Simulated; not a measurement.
# F2Ba2O2Pd, PBE with spin-orbit coupling: a self-consistent calculation at fixed positions

Program: an electronic-structure code (development build), plane waves with its own PAW datasets. The cell is strained, with displaced atoms. It was generated, and needn't be a real material.

## Input

Lengths are in Å, energies in eV and positions fractional. Keys for the starting density, mixing and convergence are left out.

```yaml
crystal:
  lattice:
    - [-0.006752, 4.126175, -0.125218]
    - [4.218962, -0.006752, -0.049904]
    - [2.190764, 2.272137, -7.420149]
  atoms:
    - { symbol: F, position: [0.711721, 0.246019, 0.510346] }
    - { symbol: F, position: [0.205962, 0.741688, 0.504045] }
    - { symbol: Ba, position: [0.366869, 0.362244, 0.276044] }
    - { symbol: Ba, position: [0.622796, 0.62846, 0.720106] }
    - { symbol: O, position: [0.50899, 0.000556, 0.993364] }
    - { symbol: O, position: [0.992196, 0.51612, 0.998948] }
    - { symbol: Pd, position: [0.031305, 1.0e-05, 0.9887], spin: 1, spin_axis: [0.27169, 0.28178, -0.92021] }
kpoints:
  mp_grid: { grid: [5, 5, 3], shift: [0.0, 0.5, 0.0] }
magnetization:
  noncollinear: true
  spin_orbit: true
scf:
  occupations: { method: fermi_dirac }
hamiltonian:
  pseudopotentials: { kind: paw_fr }
  xc: pbe
basis:
  ecutwfc: 420
```

## Result

- Free energy: -21642.0644 eV per cell, -3091.7235 eV per atom (its zero depends on the PAW datasets)
- Energy extrapolated to zero smearing: -21642.0316 eV per cell
- Valence electrons: 64
- k-points at the start of the run: 75
- Spin: spinor wavefunctions, with every site's spin moment under 0.01 μB

Electrons near each atom are the smooth valence density's integral over a sphere (radii in Å: F 0.96, Ba 1.40, O 0.95, Pd 1.40). The spheres may overlap, only waves up to 11 Å⁻¹ are summed, and the values aren't ionic charges.

| Atom | Electrons |
|---|---|
| F 1 | 6.71 |
| F 2 | 6.72 |
| Ba 3 | 7.37 |
| Ba 4 | 7.41 |
| O 5 | 5.60 |
| O 6 | 5.58 |
| Pd 7 | 17.38 |

Long-wave Fourier components of the smooth valence density, as the integral over the cell of the density times exp(-iG·r), in electrons:

| h k l | d, Å | Re | Im |
|---|---|---|---|
| 0 0 1 | 7.321 | 11.8 | 2.08 |
| 0 1 1 | 4.079 | 7.71 | 1.40 |
| 1 0 1 | 4.029 | 7.02 | -1.77 |
| 0 1 0 | 4.028 | 6.56 | 0.29 |
| 1 0 0 | 3.907 | 6.46 | -2.30 |
| 0 0 2 | 3.661 | 26.3 | 1.01 |
| 1 0 2 | 3.245 | 20.0 | 0.03 |
| 0 1 2 | 3.229 | 18.4 | 2.90 |
| 0 1 -1 | 3.155 | 18.3 | -0.46 |
| 1 0 -1 | 3.060 | 17.3 | -2.30 |
| 1 -1 0 | 2.954 | -1.63 | -5.08 |
| 1 1 1 | 2.941 | -1.55 | -3.41 |
| 1 1 2 | 2.787 | 11.1 | 1.51 |
| 1 -1 1 | 2.764 | 11.5 | -0.15 |

This state isn't known to be the ground state.
